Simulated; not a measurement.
# Sc3NIn, r2SCAN: a self-consistent calculation at fixed positions

Program: an electronic-structure code (development build), plane waves with its own PAW datasets. The cell is a known structure type with other elements put in, at an estimated volume. It was generated, and needn't be a real material.

## Input

Lengths are in Å, energies in eV and positions fractional. Keys for the starting density, mixing and convergence are left out.

```yaml
crystal:
  lattice:
    - [4.441425, 0.0, 0.0]
    - [0.0, 4.441425, 0.0]
    - [0.0, 0.0, 4.441425]
  atoms:
    - { symbol: Sc, position: [0.5, 0.5, 0.0] }
    - { symbol: Sc, position: [0.0, 0.5, 0.5] }
    - { symbol: Sc, position: [0.5, 0.0, 0.5] }
    - { symbol: "N", position: [0.5, 0.5, 0.5] }
    - { symbol: In, position: [0.0, 0.0, 0.0] }
kpoints:
  mp_grid: { grid: [4, 4, 4], shift: [0.0, 0.0, 0.0] }
magnetization:
  spin_polarized: false
scf:
  occupations: { method: fermi_dirac }
  lower_state_search: "off"
hamiltonian:
  pseudopotentials: { kind: paw }
  xc: r2scan
basis:
  ecutwfc: 500
```

## Result

- Free energy: -12424.8526 eV per cell, -2484.9705 eV per atom (its zero depends on the PAW datasets)
- Energy extrapolated to zero smearing: -12424.8133 eV per cell
- Valence electrons: 51
- k-points at the start of the run: 10
- Spin: not polarised

Electrons near each atom are the smooth valence density's integral over a sphere (radii in Å: Sc 1.40, N 1.02, In 1.40). The spheres may overlap, only waves up to 11 Å⁻¹ are summed, and the values aren't ionic charges.

| Atom | Electrons |
|---|---|
| Sc 1 | 9.69 |
| Sc 2 | 9.69 |
| Sc 3 | 9.69 |
| N 4 | 4.97 |
| In 5 | 11.69 |

Long-wave Fourier components of the smooth valence density, as its integral over the cell times exp(-iG·r), in electrons:

| h k l | d, Å | Re | Im |
|---|---|---|---|
| 0 0 1 | 4.441 | -2.50 | 0.00 |
| 0 1 0 | 4.441 | -2.50 | 0.00 |
| 1 0 0 | 4.441 | -2.50 | 0.00 |
| 0 1 1 | 3.141 | 4.97 | 0.00 |
| 0 1 -1 | 3.141 | 4.97 | 0.00 |
| 1 0 1 | 3.141 | 4.97 | 0.00 |
| 1 0 -1 | 3.141 | 4.97 | 0.00 |
| 1 1 0 | 3.141 | 4.97 | 0.00 |
| 1 -1 0 | 3.141 | 4.97 | 0.00 |
| 1 1 1 | 2.564 | 19.8 | 0.00 |
| 1 1 -1 | 2.564 | 19.8 | 0.00 |
| 1 -1 1 | 2.564 | 19.8 | 0.00 |
| 1 -1 -1 | 2.564 | 19.8 | 0.00 |
| 0 0 2 | 2.221 | 22.0 | 0.00 |

This state isn't known to be the ground state.
